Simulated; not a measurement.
# Nb2N2, r2SCANh: a self-consistent calculation at fixed positions

Program: an electronic-structure code (development build), plane waves with its own PAW datasets. The cell is strained, with displaced atoms. It was generated, and needn't be a real material.

## Input

Lengths are in Å, energies in eV and positions fractional. Keys for the starting density, mixing and convergence are left out.

```yaml
crystal:
  lattice:
    - [2.976894, -0.000493, 0.021995]
    - [-1.488874, 2.553658, -0.03721]
    - [0.04068, -0.055981, 5.55158]
  atoms:
    - { symbol: Nb, position: [0.330207, 0.659672, 0.995198], spin: 1.0 }
    - { symbol: Nb, position: [0.677477, 0.338587, 0.497706], spin: 1.0 }
    - { symbol: "N", position: [0.340824, 0.653154, 0.392206] }
    - { symbol: "N", position: [0.678372, 0.344533, 0.878123] }
kpoints:
  mp_grid: { grid: [4, 4, 2], shift: [0, 0, 0] }
magnetization:
  spin_polarized: true
scf:
  occupations: { method: fermi_dirac }
hamiltonian:
  pseudopotentials: { kind: paw }
  xc: r2scanh
basis:
  ecutwfc: 500
```

## Result

The hybrid ran on the mesh above. Its free energy and density were then corrected to a 7×7×3 mesh, by adding the change that an r2SCAN run showed between the two meshes.

- Free energy: -9894.3407 eV per cell, -2473.5852 eV per atom (its zero depends on the PAW datasets)
- Valence electrons: 36
- k-points at the start of the run: 20
- Spin: collinear, with every site's spin moment under 0.01 μB

Electrons near each atom are the smooth valence density's integral over a sphere (radii in Å: Nb 1.40, N 1.02). The spheres may overlap, only waves up to 11 Å⁻¹ are summed, and the values aren't ionic charges.

| Atom | Electrons |
|---|---|
| Nb 1 | 12.90 |
| Nb 2 | 13.08 |
| N 3 | 5.70 |
| N 4 | 5.66 |

Long-wave Fourier components of the smooth valence density, as the integral over the cell of the density times exp(-iG·r), in electrons:

| h k l | d, Å | Re | Im |
|---|---|---|---|
| 0 0 1 | 5.550 | -0.25 | 0.46 |
| 0 0 2 | 2.775 | 13.4 | 6.96 |
| 1 -1 0 | 2.572 | -8.38 | 0.35 |
| 1 0 0 | 2.571 | -8.18 | 0.32 |
| 0 1 0 | 2.553 | -9.37 | -0.08 |
| 1 -1 1 | 2.354 | 3.13 | 4.56 |
| 0 1 -1 | 2.337 | -2.66 | 5.07 |
| 1 0 1 | 2.335 | -2.84 | -5.10 |
| 1 0 -1 | 2.331 | 3.03 | -5.21 |
| 1 -1 -1 | 2.313 | -2.91 | 5.06 |
| 0 1 1 | 2.302 | 2.77 | 4.69 |
| 1 -1 2 | 1.908 | -3.85 | -1.47 |
| 0 1 -2 | 1.898 | -3.86 | 2.67 |
| 1 0 2 | 1.889 | -3.43 | -2.25 |

This state isn't known to be the ground state.
